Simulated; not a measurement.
# CdEuC2P6, a composed functional: a self-consistent calculation at fixed positions

Program: an electronic-structure code (development build), plane waves with its own PAW datasets. The cell is a known structure type with other elements put in, at an estimated volume. It was generated, and needn't be a real material.

## Input

Lengths are in Å, energies in eV and positions fractional. Keys for the starting density, mixing and convergence are left out.

```yaml
crystal:
  lattice:
    - [2.848408, 4.933584, 0.0]
    - [-2.848408, 4.933584, 0.0]
    - [0.0, -3.289056, 6.217568]
  atoms:
    - { symbol: Cd, position: [0.0, 0.0, 0.0] }
    - { symbol: Eu, position: [0.5, 0.5, 0.5] }
    - { symbol: C, position: [0.2435, 0.2435, 0.7305] }
    - { symbol: C, position: [0.7565, 0.7565, 0.2695] }
    - { symbol: P, position: [0.7618, 0.7662, 0.8367] }
    - { symbol: P, position: [0.3087, 0.7618, 0.8367] }
    - { symbol: P, position: [0.7662, 0.3087, 0.8367] }
    - { symbol: P, position: [0.2382, 0.2338, 0.1633] }
    - { symbol: P, position: [0.6913, 0.2382, 0.1633] }
    - { symbol: P, position: [0.2338, 0.6913, 0.1633] }
kpoints:
  mp_grid: { grid: [4, 4, 3], shift: [0.5, 0.5, 0.0] }
magnetization:
  spin_polarized: false
scf:
  occupations: { method: fermi_dirac, width: 0.0103 }
  lower_state_search: "off"
hamiltonian:
  pseudopotentials: { kind: paw }
  xc: { exchange: slater, correlation: lyp }
basis:
  ecutwfc: 420
```

## Result

- Free energy: -21258.7742 eV per cell, -2125.8774 eV per atom (its zero depends on the PAW datasets)
- Energy extrapolated to zero smearing: -21258.7686 eV per cell
- Valence electrons: 75
- k-points at the start of the run: 24
- Spin: not polarised

Electrons near each atom are the smooth valence density's integral over a sphere (radii in Å: Cd 1.40, Eu 1.40, C 1.06, P 1.39). The spheres may overlap, only waves up to 11 Å⁻¹ are summed, and the values aren't ionic charges.

| Atom | Electrons |
|---|---|
| Cd 1 | 21.08 |
| Eu 2 | 15.18 |
| C 3 | 2.94 |
| C 4 | 2.94 |
| P 5 | 4.91 |
| P 6 | 4.91 |
| P 7 | 4.91 |
| P 8 | 4.91 |
| P 9 | 4.91 |
| P 10 | 4.91 |

Long-wave Fourier components of the smooth valence density, as its integral over the cell times exp(-iG·r), in electrons:

| h k l | d, Å | Re | Im |
|---|---|---|---|
| 0 0 1 | 6.218 | 14.5 | 0.00 |
| 0 1 0 | 4.770 | 2.58 | 0.00 |
| 1 0 0 | 4.770 | 2.58 | 0.00 |
| 1 1 -1 | 4.770 | 2.58 | 0.00 |
| 0 1 -1 | 4.361 | 27.6 | 0.00 |
| 1 0 -1 | 4.361 | 27.6 | 0.00 |
| 1 1 0 | 4.361 | 27.6 | 0.00 |
| 0 1 1 | 3.389 | 25.4 | 0.00 |
| 1 0 1 | 3.389 | 25.4 | 0.00 |
| 1 1 -2 | 3.389 | 25.4 | 0.00 |
| 0 0 2 | 3.109 | 13.9 | 0.00 |
| 1 1 1 | 2.976 | 8.12 | 0.00 |
| 0 1 -2 | 2.976 | 8.11 | 0.00 |
| 1 0 -2 | 2.976 | 8.11 | 0.00 |

This state isn't known to be the ground state.
